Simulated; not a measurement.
# Cd4Mo4Pb2, a composed functional: a self-consistent calculation at fixed positions

Program: an electronic-structure code (development build), plane waves with its own PAW datasets. The cell is a known structure type with other elements put in, at an estimated volume. It was generated, and needn't be a real material.

## Input

Lengths are in Å, energies in eV and positions fractional. Keys for the starting density, mixing and convergence are left out.

```yaml
crystal:
  lattice:
    - [6.653039, 0.0, 0.0]
    - [0.0, 3.252632, 0.0]
    - [-2.546036, 0.0, 9.216308]
  atoms:
    - { symbol: Cd, position: [0.2783, 0.25, 0.9891] }
    - { symbol: Cd, position: [0.7217, 0.75, 0.0109] }
    - { symbol: Mo, position: [0.6645, 0.25, 0.4802] }
    - { symbol: Mo, position: [0.3355, 0.75, 0.5198] }
    - { symbol: Pb, position: [0.9971, 0.25, 0.3378] }
    - { symbol: Pb, position: [0.0029, 0.75, 0.6622] }
    - { symbol: Cd, position: [0.526, 0.25, 0.6933] }
    - { symbol: Cd, position: [0.474, 0.75, 0.3067] }
    - { symbol: Mo, position: [0.8943, 0.25, 0.8857] }
    - { symbol: Mo, position: [0.1057, 0.75, 0.1143] }
kpoints:
  mp_grid: { grid: [2, 4, 1], shift: [0, 0, 0] }
magnetization:
  spin_polarized: false
scf:
  occupations: { method: fermi_dirac }
hamiltonian:
  pseudopotentials: { kind: paw }
  xc: { preset: r2scan0, exx: 0.178 }
basis:
  ecutwfc: 500
```

## Result

The hybrid ran on the mesh above. Its free energy and density were then corrected to a 3×6×2 mesh, by adding the change that an r2SCAN run showed between the two meshes.

- Free energy: -76761.7993 eV per cell, -7676.1799 eV per atom (its zero depends on the PAW datasets)
- Valence electrons: 164
- k-points at the start of the run: 6
- Spin: not polarised

Electrons near each atom are the smooth valence density's integral over a sphere (radii in Å: Cd 1.40, Mo 1.40, Pb 1.40). The spheres may overlap, only waves up to 11 Å⁻¹ are summed, and the values aren't ionic charges.

| Atom | Electrons |
|---|---|
| Cd 1 | 19.14 |
| Cd 2 | 19.14 |
| Mo 3 | 12.91 |
| Mo 4 | 12.91 |
| Pb 5 | 12.19 |
| Pb 6 | 12.19 |
| Cd 7 | 19.35 |
| Cd 8 | 19.35 |
| Mo 9 | 12.90 |
| Mo 10 | 12.90 |

Long-wave Fourier components of the smooth valence density, as its integral over the cell times exp(-iG·r), in electrons:

| h k l | d, Å | Re | Im |
|---|---|---|---|
| 0 0 1 | 9.216 | 4.87 | 0.00 |
| 1 0 0 | 6.413 | -11.5 | 0.00 |
| 1 0 -1 | 6.077 | 30.0 | 0.00 |
| 1 0 1 | 4.709 | 9.55 | 0.00 |
| 0 0 2 | 4.608 | 22.0 | 0.00 |
| 1 0 -2 | 4.328 | 11.0 | 0.00 |
| 1 0 2 | 3.344 | -5.37 | 0.00 |
| 2 0 -1 | 3.315 | -29.7 | 0.00 |
| 2 0 0 | 3.206 | 12.4 | 0.00 |
| 1 0 -3 | 3.112 | -16.6 | 0.00 |
| 0 0 3 | 3.072 | 42.7 | 0.00 |
| 0 1 1 | 3.067 | 22.7 | 0.00 |
| 0 1 -1 | 3.067 | -22.7 | 0.00 |
| 2 0 -2 | 3.038 | -39.0 | 0.00 |

This state isn't known to be the ground state.
